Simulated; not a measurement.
# Cu4Sc4O8, PBE +U: a self-consistent calculation at fixed positions

Program: an electronic-structure code (development build), plane waves with its own PAW datasets. The cell matches entry 4000166 of the Crystallography Open Database, at 1.043 times its volume per atom.

## Input

Lengths are in Å, energies in eV and positions fractional. Keys for the starting density, mixing and convergence are left out.

```yaml
crystal:
  lattice:
    - [1.64065408, 2.84169786, 0.0]
    - [4.92196225, -2.84169786, 0.0]
    - [0.0, 0.0, 11.58401064]
  atoms:
    - { symbol: Cu, position: [0.0, 0.3333, 0.25] }
    - { symbol: Cu, position: [0.5, 0.8333, 0.25] }
    - { symbol: Cu, position: [0.49995, 0.16665, 0.75] }
    - { symbol: Cu, position: [0.99995, 0.66665, 0.75] }
    - { symbol: Sc, position: [0.0, 0.0, 0.0] }
    - { symbol: Sc, position: [0.5, 0.5, 0.0] }
    - { symbol: Sc, position: [0.0, 0.0, 0.5] }
    - { symbol: Sc, position: [0.5, 0.5, 0.5] }
    - { symbol: O, position: [0.0, 0.3333, 0.08984] }
    - { symbol: O, position: [0.5, 0.8333, 0.08984] }
    - { symbol: O, position: [0.49995, 0.16665, 0.58984] }
    - { symbol: O, position: [0.99995, 0.66665, 0.58984] }
    - { symbol: O, position: [0.0, 0.3333, 0.41016] }
    - { symbol: O, position: [0.5, 0.8333, 0.41016] }
    - { symbol: O, position: [5.0e-05, 0.66665, 0.91016] }
    - { symbol: O, position: [0.50005, 0.16665, 0.91016] }
kpoints:
  mp_grid: { grid: [6, 3, 2], shift: [0.5, 0.0, 0.0] }
magnetization:
  spin_polarized: true
scf:
  occupations: { method: fermi_dirac, width: 0.0297 }
hamiltonian:
  pseudopotentials: { kind: paw }
  xc: pbe
  hubbard:
    projectors: all-electron-ortho-atomic
    sites: [{ species: Cu, l: d, u_eff: 4.94 }]
basis:
  ecutwfc: 420
```

## Result

- Free energy: -39598.8471 eV per cell, -2474.9279 eV per atom (its zero depends on the PAW datasets)
- Energy extrapolated to zero smearing: -39598.8471 eV per cell
- Valence electrons: 168
- k-points at the start of the run: 18
- Spin: collinear, with every site's spin moment under 0.01 μB

Electrons near each atom are the smooth valence density's integral over a sphere (radii in Å: Cu 1.40, Sc 1.40, O 0.95). The spheres may overlap, only waves up to 11 Å⁻¹ are summed, and the values aren't ionic charges.

| Atom | Electrons |
|---|---|
| Cu 1 | 18.89 |
| Cu 2 | 18.89 |
| Cu 3 | 18.89 |
| Cu 4 | 18.89 |
| Sc 5 | 9.79 |
| Sc 6 | 9.79 |
| Sc 7 | 9.79 |
| Sc 8 | 9.79 |
| O 9 | 5.73 |
| O 10 | 5.73 |
| O 11 | 5.73 |
| O 12 | 5.73 |
| O 13 | 5.73 |
| O 14 | 5.73 |
| O 15 | 5.73 |
| O 16 | 5.73 |

Long-wave Fourier components of the smooth valence density, as its integral over the cell times exp(-iG·r), in electrons:

| h k l | d, Å | Re | Im |
|---|---|---|---|
| 0 0 2 | 5.792 | -14.5 | 0.00 |
| 0 0 4 | 2.896 | 59.7 | 0.00 |
| 1 -1 0 | 2.842 | -21.9 | 0.00 |
| 0 2 0 | 2.842 | -22.0 | -0.01 |
| 1 1 0 | 2.842 | -21.9 | -0.01 |
| 1 -1 1 | 2.760 | 64.2 | 0.00 |
| 1 -1 -1 | 2.760 | -64.2 | 0.00 |
| 0 2 1 | 2.760 | 64.2 | 0.02 |
| 0 2 -1 | 2.760 | -64.2 | -0.02 |
| 1 1 1 | 2.760 | -64.2 | -0.02 |
| 1 1 -1 | 2.760 | 64.2 | 0.02 |
| 1 -1 2 | 2.551 | 41.7 | 0.00 |
| 1 -1 -2 | 2.551 | 41.7 | 0.01 |
| 0 2 2 | 2.551 | 41.7 | 0.01 |

This state isn't known to be the ground state.
